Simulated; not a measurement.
# O6Sr2CuTe, PBE: a self-consistent calculation at fixed positions

Program: an electronic-structure code (development build), plane waves with its own PAW datasets. The cell is strained, with displaced atoms. It was generated, and needn't be a real material.

## Input

Lengths are in Å, energies in eV and positions fractional. Keys for the starting density, mixing and convergence are left out.

```yaml
crystal:
  lattice:
    - [-0.001943, 5.500792, 0.007775]
    - [5.502802, -0.001943, 0.003722]
    - [2.747528, 2.743364, -4.29291]
  atoms:
    - { symbol: O, position: [0.207802, 0.304654, 0.994325] }
    - { symbol: O, position: [0.292012, 0.790974, 0.001616] }
    - { symbol: O, position: [0.79873, 0.705242, 0.998713] }
    - { symbol: O, position: [0.712481, 0.21452, 0.989307] }
    - { symbol: O, position: [0.273393, 0.274364, 0.44917] }
    - { symbol: O, position: [0.715987, 0.717422, 0.560783] }
    - { symbol: Sr, position: [0.750884, 0.245222, 0.502711] }
    - { symbol: Sr, position: [0.257217, 0.746408, 0.493894] }
    - { symbol: Cu, position: [0.996761, 0.999409, 0.004488] }
    - { symbol: Te, position: [0.501153, 0.500445, 0.999763] }
kpoints:
  mp_grid: { grid: [4, 4, 4], shift: [0.0, 0.0, 0.0] }
magnetization:
  spin_polarized: false
scf:
  occupations: { method: fermi_dirac }
  lower_state_search: "off"
hamiltonian:
  pseudopotentials: { kind: paw }
  xc: pbe
basis:
  ecutwfc: 420
```

## Result

- Free energy: -24100.8420 eV per cell, -2410.0842 eV per atom (its zero depends on the PAW datasets)
- Energy extrapolated to zero smearing: -24100.7893 eV per cell
- Valence electrons: 91
- k-points at the start of the run: 36
- Spin: not polarised

Electrons near each atom are the smooth valence density's integral over a sphere (radii in Å: O 0.95, Sr 1.40, Cu 1.40, Te 1.40). The spheres may overlap, only waves up to 11 Å⁻¹ are summed, and the values aren't ionic charges.

| Atom | Electrons |
|---|---|
| O 1 | 5.72 |
| O 2 | 5.72 |
| O 3 | 5.70 |
| O 4 | 5.72 |
| O 5 | 5.71 |
| O 6 | 5.74 |
| Sr 7 | 8.03 |
| Sr 8 | 8.03 |
| Cu 9 | 18.79 |
| Te 10 | 15.24 |

Long-wave Fourier components of the smooth valence density, as its integral over the cell times exp(-iG·r), in electrons:

| h k l | d, Å | Re | Im |
|---|---|---|---|
| 1 0 0 | 4.639 | 2.71 | 0.33 |
| 0 1 0 | 4.638 | 1.92 | 0.10 |
| 0 1 1 | 4.632 | 2.82 | -0.30 |
| 1 0 1 | 4.628 | 2.73 | -0.11 |
| 0 0 1 | 4.299 | 26.2 | 0.27 |
| 1 -1 0 | 3.892 | 23.3 | 0.98 |
| 1 1 1 | 3.889 | 23.6 | 0.27 |
| 1 1 0 | 2.888 | 22.5 | -0.02 |
| 1 -1 -1 | 2.886 | 22.0 | -0.14 |
| 1 -1 1 | 2.884 | 21.9 | -0.41 |
| 1 1 2 | 2.880 | 22.1 | -0.04 |
| 0 2 1 | 2.751 | 24.9 | 0.70 |
| 2 0 1 | 2.750 | 24.8 | 0.16 |
| 1 0 -1 | 2.545 | 10.3 | 0.94 |

This state isn't known to be the ground state.
